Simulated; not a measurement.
# La2O2I2Cd2Li2Se2, PBE: a self-consistent calculation at fixed positions

Program: an electronic-structure code (development build), plane waves with its own PAW datasets. The cell is a stack of two films. It was generated, and needn't be a real material.

## Input

Lengths are in Å, energies in eV and positions fractional. Keys for the starting density, mixing and convergence are left out.

```yaml
crystal:
  lattice:
    - [4.289499, -0.008505, -0.012303]
    - [-0.016276, 8.076937, 0.020012]
    - [-0.026605, 0.022614, 9.224042]
  atoms:
    - { symbol: La, position: [0.501471, 0.085102, 0.363871] }
    - { symbol: La, position: [0.980194, 0.813234, 0.129865] }
    - { symbol: O, position: [0.004519, 0.925509, 0.357061] }
    - { symbol: O, position: [0.476898, 0.938255, 0.127754] }
    - { symbol: I, position: [0.495378, 0.619931, 0.389014] }
    - { symbol: I, position: [0.022652, 0.295608, 0.12007] }
    - { symbol: Cd, position: [0.124589, 0.937669, 0.859672] }
    - { symbol: Cd, position: [0.601986, 0.961178, 0.638983] }
    - { symbol: Li, position: [0.127339, 0.732642, 0.638077] }
    - { symbol: Li, position: [0.60635, 0.185291, 0.85843] }
    - { symbol: Se, position: [0.141484, 0.212968, 0.631125] }
    - { symbol: Se, position: [0.636842, 0.707374, 0.823914] }
kpoints:
  mp_grid: { grid: [4, 3, 2], shift: [0.0, 0.0, 0.0] }
magnetization:
  spin_polarized: false
scf:
  occupations: { method: methfessel_paxton, width: 0.0431 }
  lower_state_search: "off"
hamiltonian:
  pseudopotentials: { kind: paw }
  xc: pbe
basis:
  ecutwfc: 420
```

## Result

- Free energy: -56526.5015 eV per cell, -4710.5418 eV per atom (its zero depends on the PAW datasets)
- Energy extrapolated to zero smearing: -56526.5015 eV per cell
- Valence electrons: 146
- k-points at the start of the run: 14
- Spin: not polarised

Electrons near each atom are the smooth valence density's integral over a sphere (radii in Å: La 1.40, O 0.95, I 1.40, Cd 1.40, Li 1.40, Se 1.40). The spheres may overlap, only waves up to 11 Å⁻¹ are summed, and the values aren't ionic charges.

| Atom | Electrons |
|---|---|
| La 1 | 8.21 |
| La 2 | 8.32 |
| O 3 | 5.60 |
| O 4 | 5.61 |
| I 5 | 15.10 |
| I 6 | 15.10 |
| Cd 7 | 18.86 |
| Cd 8 | 18.86 |
| Li 9 | 2.57 |
| Li 10 | 2.40 |
| Se 11 | 14.87 |
| Se 12 | 14.97 |

Long-wave Fourier components of the smooth valence density, as its integral over the cell times exp(-iG·r), in electrons:

| h k l | d, Å | Re | Im |
|---|---|---|---|
| 0 0 1 | 9.224 | -3.64 | 13.9 |
| 0 1 0 | 8.077 | 42.0 | 16.1 |
| 0 1 1 | 6.091 | -8.52 | 23.9 |
| 0 1 -1 | 6.062 | 7.61 | -15.9 |
| 0 0 2 | 4.612 | -15.5 | -3.09 |
| 1 0 0 | 4.289 | -2.03 | -4.55 |
| 0 2 0 | 4.038 | -4.77 | 5.61 |
| 0 1 2 | 4.013 | -40.4 | -16.3 |
| 0 1 -2 | 3.997 | 25.2 | 0.42 |
| 1 0 -1 | 3.898 | 24.5 | 2.11 |
| 1 0 1 | 3.881 | 21.7 | -4.58 |
| 1 -1 0 | 3.795 | 19.7 | 17.9 |
| 1 1 0 | 3.782 | -11.7 | -27.8 |
| 0 2 1 | 3.706 | -11.0 | 22.8 |

This state isn't known to be the ground state.
